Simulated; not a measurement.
# BiN2Y2, a composed functional: a self-consistent calculation at fixed positions

Program: an electronic-structure code (development build), plane waves with its own PAW datasets. The cell is a known structure type with other elements put in, at an estimated volume. It was generated, and needn't be a real material.

## Input

Lengths are in Å, energies in eV and positions fractional. Keys for the starting density, mixing and convergence are left out.

```yaml
crystal:
  lattice:
    - [0.0, 4.016824, 0.0]
    - [4.016824, 0.0, 0.0]
    - [2.008412, 2.008412, -6.712778]
  atoms:
    - { symbol: Bi, position: [0.0, 0.0, 0.0] }
    - { symbol: "N", position: [0.25, 0.75, 0.5] }
    - { symbol: "N", position: [0.75, 0.25, 0.5] }
    - { symbol: "Y", position: [0.344, 0.344, 0.312] }
    - { symbol: "Y", position: [0.656, 0.656, 0.688] }
kpoints:
  mp_grid: { grid: [5, 5, 3], shift: [0.0, 0.0, 0.0] }
magnetization:
  spin_polarized: false
scf:
  occupations: { method: fermi_dirac }
  lower_state_search: "off"
hamiltonian:
  pseudopotentials: { kind: paw }
  xc: { exchange: { slater: 0.71, rpw86: 0.29 }, correlation: pbesol }
basis:
  ecutwfc: 420
```

## Result

- Free energy: -20425.9455 eV per cell, -4085.1891 eV per atom (its zero depends on the PAW datasets)
- Energy extrapolated to zero smearing: -20425.8581 eV per cell
- Valence electrons: 47
- k-points at the start of the run: 24
- Spin: not polarised

Electrons near each atom are the smooth valence density's integral over a sphere (radii in Å: Bi 1.40, N 1.02, Y 1.40). The spheres may overlap, only waves up to 11 Å⁻¹ are summed, and the values aren't ionic charges.

| Atom | Electrons |
|---|---|
| Bi 1 | 12.83 |
| N 2 | 4.61 |
| N 3 | 4.61 |
| Y 4 | 8.93 |
| Y 5 | 8.93 |

Long-wave Fourier components of the smooth valence density, as its integral over the cell times exp(-iG·r), in electrons:

| h k l | d, Å | Re | Im |
|---|---|---|---|
| 0 0 1 | 6.713 | -3.50 | 0.00 |
| 0 1 0 | 3.848 | 2.50 | 0.00 |
| 0 1 1 | 3.848 | 2.50 | 0.00 |
| 1 0 0 | 3.848 | 2.50 | 0.00 |
| 1 0 1 | 3.848 | 2.50 | 0.00 |
| 0 0 2 | 3.356 | 7.92 | 0.00 |
| 0 1 2 | 2.989 | 18.1 | 0.00 |
| 0 1 -1 | 2.989 | 18.1 | 0.00 |
| 1 0 2 | 2.989 | 18.1 | 0.00 |
| 1 0 -1 | 2.989 | 18.1 | 0.00 |
| 1 1 1 | 2.840 | 10.6 | 0.00 |
| 1 -1 0 | 2.840 | 10.6 | 0.00 |
| 1 1 0 | 2.616 | 9.21 | 0.00 |
| 1 1 2 | 2.616 | 9.21 | 0.00 |

This state isn't known to be the ground state.
